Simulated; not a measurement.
# O4F4H4Cd4, a composed functional: a self-consistent calculation at fixed positions

Program: an electronic-structure code (development build), plane waves with its own PAW datasets. The cell is a known structure type with other elements put in, then strained and with its atoms displaced. It was generated, and needn't be a real material.

## Input

Lengths are in Å, energies in eV and positions fractional. Keys for the starting density, mixing and convergence are left out.

```yaml
crystal:
  lattice:
    - [4.842179, 0.014539, 0.074286]
    - [0.017342, 5.610458, -0.096255]
    - [0.102636, -0.11149, 6.504275]
  atoms:
    - { symbol: O, position: [0.550527, 0.104827, 0.116826] }
    - { symbol: O, position: [0.959793, 0.911411, 0.620301] }
    - { symbol: O, position: [0.046092, 0.394455, 0.892548] }
    - { symbol: O, position: [0.464351, 0.617842, 0.401768] }
    - { symbol: F, position: [0.416249, 0.103844, 0.602765] }
    - { symbol: F, position: [0.077339, 0.87771, 0.126738] }
    - { symbol: F, position: [0.918038, 0.395724, 0.361512] }
    - { symbol: F, position: [0.595519, 0.616498, 0.86972] }
    - { symbol: H, position: [0.355397, 0.001081, 0.126547] }
    - { symbol: H, position: [0.132739, 0.98442, 0.61289] }
    - { symbol: H, position: [0.867053, 0.511275, 0.882676] }
    - { symbol: H, position: [0.628011, 0.499263, 0.372577] }
    - { symbol: Cd, position: [0.229526, 0.514536, 0.613057] }
    - { symbol: Cd, position: [0.242418, 0.486367, 0.117953] }
    - { symbol: Cd, position: [0.742522, 0.007791, 0.388379] }
    - { symbol: Cd, position: [0.751512, 0.004912, 0.878672] }
kpoints:
  mp_grid: { grid: [4, 3, 3], shift: [0.0, 0.0, 0.0] }
magnetization:
  spin_polarized: false
scf:
  occupations: { method: gaussian, width: 0.2946 }
  lower_state_search: "off"
hamiltonian:
  pseudopotentials: { kind: paw }
  xc: { exchange: r2scan, correlation: pbe }
basis:
  ecutwfc: 500
```

## Result

- Free energy: -38650.4825 eV per cell, -2415.6552 eV per atom (its zero depends on the PAW datasets)
- Energy extrapolated to zero smearing: -38650.4825 eV per cell
- Valence electrons: 136
- k-points at the start of the run: 19
- Spin: not polarised

Electrons near each atom are the smooth valence density's integral over a sphere (radii in Å: O 0.95, F 0.96, H 0.66, Cd 1.40). The spheres may overlap, only waves up to 11 Å⁻¹ are summed, and the values aren't ionic charges.

| Atom | Electrons |
|---|---|
| O 1 | 5.89 |
| O 2 | 6.03 |
| O 3 | 5.93 |
| O 4 | 5.91 |
| F 5 | 6.77 |
| F 6 | 6.75 |
| F 7 | 6.76 |
| F 8 | 6.75 |
| H 9 | 0.78 |
| H 10 | 1.18 |
| H 11 | 0.84 |
| H 12 | 0.91 |
| Cd 13 | 19.00 |
| Cd 14 | 19.04 |
| Cd 15 | 18.96 |
| Cd 16 | 19.14 |

Long-wave Fourier components of the smooth valence density, as its integral over the cell times exp(-iG·r), in electrons:

| h k l | d, Å | Re | Im |
|---|---|---|---|
| 0 0 1 | 6.499 | -1.63 | -0.31 |
| 0 1 0 | 5.608 | 0.60 | -0.33 |
| 1 0 0 | 4.840 | 2.74 | 0.97 |
| 0 1 -1 | 4.320 | 1.21 | -1.64 |
| 0 1 1 | 4.175 | -4.08 | 0.78 |
| 1 0 1 | 3.942 | 0.41 | 0.98 |
| 1 0 -1 | 3.825 | 2.67 | 0.20 |
| 1 1 0 | 3.677 | -2.63 | 53.0 |
| 1 -1 0 | 3.652 | -4.79 | 53.2 |
| 0 0 2 | 3.249 | 9.97 | -0.21 |
| 1 -1 1 | 3.248 | 1.05 | 6.56 |
| 1 1 1 | 3.202 | -1.78 | -4.38 |
| 1 1 -1 | 3.199 | -2.35 | 4.62 |
| 1 -1 -1 | 3.123 | 3.10 | -7.31 |

This state isn't known to be the ground state.
